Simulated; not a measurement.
# SrSe2Li2Si2, PBE: a self-consistent calculation at fixed positions

Program: an electronic-structure code (development build), plane waves with its own PAW datasets. The cell is a known structure type with other elements put in, then strained and with its atoms displaced. It was generated, and needn't be a real material.

## Input

Lengths are in Å, energies in eV and positions fractional. Keys for the starting density, mixing and convergence are left out.

```yaml
crystal:
  lattice:
    - [2.333406, 4.023109, 0.018916]
    - [-2.553524, 4.150195, 0.203645]
    - [-2.830564, 1.6695, 8.929424]
  atoms:
    - { symbol: Sr, position: [0.015773, 0.99194, 0.002476] }
    - { symbol: Se, position: [0.893127, 0.257537, 0.599021] }
    - { symbol: Se, position: [0.131231, 0.721031, 0.405614] }
    - { symbol: Li, position: [0.412004, 0.147538, 0.291136] }
    - { symbol: Li, position: [0.546513, 0.871572, 0.703504] }
    - { symbol: Si, position: [0.757124, 0.492455, 0.276377] }
    - { symbol: Si, position: [0.253085, 0.512169, 0.720827] }
kpoints:
  mp_grid: { grid: [5, 5, 2], shift: [0.5, 0.5, 0.5] }
magnetization:
  spin_polarized: false
scf:
  occupations: { method: fermi_dirac }
  lower_state_search: "off"
hamiltonian:
  pseudopotentials: { kind: paw }
  xc: pbe
basis:
  ecutwfc: 420
```

## Result

- Free energy: -16163.6465 eV per cell, -2309.0924 eV per atom (its zero depends on the PAW datasets)
- Energy extrapolated to zero smearing: -16163.5885 eV per cell
- Valence electrons: 56
- k-points at the start of the run: 25
- Spin: not polarised

Electrons near each atom are the smooth valence density's integral over a sphere (radii in Å: Sr 1.40, Se 1.40, Li 1.40, Si 1.40). The spheres may overlap, only waves up to 11 Å⁻¹ are summed, and the values aren't ionic charges.

| Atom | Electrons |
|---|---|
| Sr 1 | 7.93 |
| Se 2 | 14.84 |
| Se 3 | 14.83 |
| Li 4 | 2.59 |
| Li 5 | 2.63 |
| Si 6 | 2.84 |
| Si 7 | 2.85 |

Long-wave Fourier components of the smooth valence density, as its integral over the cell times exp(-iG·r), in electrons:

| h k l | d, Å | Re | Im |
|---|---|---|---|
| 0 0 1 | 8.771 | -18.8 | 0.19 |
| 0 0 2 | 4.386 | 7.64 | -0.68 |
| 0 1 1 | 4.285 | 20.0 | 1.31 |
| 1 0 0 | 4.022 | 20.7 | -2.54 |
| 1 1 0 | 3.999 | 17.4 | -0.73 |
| 0 1 0 | 3.960 | 2.08 | -0.01 |
| 1 1 1 | 3.954 | 4.36 | 0.04 |
| 1 0 -1 | 3.951 | -0.40 | 0.30 |
| 0 1 2 | 3.749 | -15.5 | -0.79 |
| 1 0 1 | 3.419 | -15.8 | 1.36 |
| 1 1 -1 | 3.388 | -14.9 | -0.48 |
| 1 1 2 | 3.308 | -4.80 | 0.30 |
| 1 0 -2 | 3.291 | -0.78 | 0.24 |
| 0 1 -1 | 3.177 | -3.25 | -0.72 |

This state isn't known to be the ground state.
